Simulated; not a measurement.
# Ba2Ti2O6, r2SCAN: a self-consistent calculation at fixed positions

Program: an electronic-structure code (development build), plane waves with its own PAW datasets. The cell matches entry 2100859 of the Crystallography Open Database, at 1.006 times its volume per atom.

## Input

Lengths are in Å, energies in eV and positions fractional. Keys for the starting density, mixing and convergence are left out.

```yaml
crystal:
  lattice:
    - [4.00769964, 0.0, 0.0]
    - [0.0, 8.01539928, 0.0]
    - [0.0, 0.0, 4.02593559]
  atoms:
    - { symbol: Ba, position: [0.0, 0.0, 0.0] }
    - { symbol: Ba, position: [0.0, 0.5, 0.0] }
    - { symbol: Ti, position: [0.5, 0.25, 0.49] }
    - { symbol: Ti, position: [0.5, 0.75, 0.49] }
    - { symbol: O, position: [0.5, 0.25, 0.019] }
    - { symbol: O, position: [0.5, 0.75, 0.019] }
    - { symbol: O, position: [0.5, 0.0, 0.517] }
    - { symbol: O, position: [0.5, 0.5, 0.517] }
    - { symbol: O, position: [0.0, 0.25, 0.517] }
    - { symbol: O, position: [0.0, 0.75, 0.517] }
kpoints:
  mp_grid: { grid: [5, 3, 5], shift: [0.0, 0.0, 0.0] }
magnetization:
  spin_polarized: false
scf:
  occupations: { method: fermi_dirac }
hamiltonian:
  pseudopotentials: { kind: paw }
  xc: r2scan
basis:
  ecutwfc: 500
```

## Result

- Free energy: -20367.6048 eV per cell, -2036.7605 eV per atom (its zero depends on the PAW datasets)
- Energy extrapolated to zero smearing: -20367.6048 eV per cell
- Valence electrons: 80
- k-points at the start of the run: 18
- Spin: not polarised

Electrons near each atom are the smooth valence density's integral over a sphere (radii in Å: Ba 1.40, Ti 1.40, O 0.95). The spheres may overlap, only waves up to 11 Å⁻¹ are summed, and the values aren't ionic charges.

| Atom | Electrons |
|---|---|
| Ba 1 | 7.44 |
| Ba 2 | 7.44 |
| Ti 3 | 11.64 |
| Ti 4 | 11.64 |
| O 5 | 5.74 |
| O 6 | 5.74 |
| O 7 | 5.74 |
| O 8 | 5.74 |
| O 9 | 5.74 |
| O 10 | 5.74 |

Long-wave Fourier components of the smooth valence density, as its integral over the cell times exp(-iG·r), in electrons:

| h k l | d, Å | Re | Im |
|---|---|---|---|
| 0 0 1 | 4.026 | -17.0 | -0.14 |
| 0 2 0 | 4.008 | -17.0 | 0.00 |
| 1 0 0 | 4.008 | -17.0 | 0.00 |
| 0 2 1 | 2.840 | 11.0 | 1.95 |
| 0 2 -1 | 2.840 | 11.0 | -1.95 |
| 1 0 1 | 2.840 | 11.1 | 1.95 |
| 1 0 -1 | 2.840 | 11.1 | -1.95 |
| 1 2 0 | 2.834 | 11.0 | 0.00 |
| 1 -2 0 | 2.834 | 11.0 | 0.00 |
| 1 2 1 | 2.317 | 14.2 | -3.19 |
| 1 2 -1 | 2.317 | 14.2 | 3.19 |
| 1 -2 1 | 2.317 | 14.2 | -3.19 |
| 1 -2 -1 | 2.317 | 14.2 | 3.19 |
| 0 0 2 | 2.013 | 29.4 | -2.93 |

This state isn't known to be the ground state.
